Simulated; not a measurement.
# O4K2Ni2, r2SCAN: a self-consistent calculation at fixed positions

Program: an electronic-structure code (development build), plane waves with its own PAW datasets. The cell is a known structure type with other elements put in, then strained and with its atoms displaced. It was generated, and needn't be a real material.

## Input

Lengths are in Å, energies in eV and positions fractional. Keys for the starting density, mixing and convergence are left out.

```yaml
crystal:
  lattice:
    - [3.809218, -0.008572, 0.031606]
    - [-0.008572, 3.843936, -0.016306]
    - [0.065585, -0.033835, 7.92756]
  atoms:
    - { symbol: O, position: [0.705954, 0.258199, 0.996383] }
    - { symbol: O, position: [0.243744, 0.766114, 0.001223] }
    - { symbol: K, position: [0.258055, 0.245381, 0.668631] }
    - { symbol: K, position: [0.775923, 0.761789, 0.335264] }
    - { symbol: Ni, position: [0.243879, 0.202956, 0.071351] }
    - { symbol: Ni, position: [0.729155, 0.71858, 0.904016] }
    - { symbol: O, position: [0.225432, 0.183513, 0.306791] }
    - { symbol: O, position: [0.743523, 0.737896, 0.673592] }
kpoints:
  mp_grid: { grid: [5, 5, 3], shift: [0.0, 0.0, 0.5] }
magnetization:
  spin_polarized: true
scf:
  occupations: { method: fermi_dirac }
hamiltonian:
  pseudopotentials: { kind: paw }
  xc: r2scan
basis:
  ecutwfc: 500
```

## Result

- Free energy: -17048.0203 eV per cell, -2131.0025 eV per atom (its zero depends on the PAW datasets)
- Energy extrapolated to zero smearing: -17047.9457 eV per cell
- Valence electrons: 78
- k-points at the start of the run: 38
- Spin: collinear
- Total spin moment of the cell: about 0.3 μB

Electrons near each atom are the smooth valence density's integral over a sphere (radii in Å: O 0.95, K 1.40, Ni 1.38). The spheres may overlap, only waves up to 11 Å⁻¹ are summed, and the values aren't ionic charges. The spin moments are the program's own, from other spheres that don't overlap.

| Atom | Electrons | Spin moment, μB |
|---|---|---|
| O 1 | 5.70 | 0.06 |
| O 2 | 5.72 | 0.11 |
| K 3 | 7.89 | 0.00 |
| K 4 | 7.92 | 0.00 |
| Ni 5 | 18.34 | -1.48 |
| Ni 6 | 17.93 | 1.71 |
| O 7 | 5.56 | -0.55 |
| O 8 | 5.58 | 0.48 |

Long-wave Fourier components of the smooth valence density, as its integral over the cell times exp(-iG·r), in electrons:

| h k l | d, Å | Re | Im |
|---|---|---|---|
| 0 0 1 | 7.926 | 28.2 | 2.16 |
| 0 0 2 | 3.963 | 11.6 | 1.73 |
| 0 1 0 | 3.844 | 3.98 | 0.78 |
| 1 0 0 | 3.809 | -1.29 | -0.29 |
| 0 1 -1 | 3.470 | 13.3 | 4.19 |
| 1 0 1 | 3.455 | -16.2 | -5.30 |
| 0 1 1 | 3.447 | -11.5 | -7.41 |
| 1 0 -1 | 3.411 | 10.8 | 1.20 |
| 0 1 -2 | 2.771 | 23.6 | 1.23 |
| 1 0 2 | 2.769 | -26.0 | -3.28 |
| 0 1 2 | 2.748 | -22.9 | -6.23 |
| 1 0 -2 | 2.724 | 22.0 | -2.08 |
| 1 -1 0 | 2.712 | 34.2 | -8.07 |
| 1 1 0 | 2.700 | -32.5 | -9.25 |

This state isn't known to be the ground state.
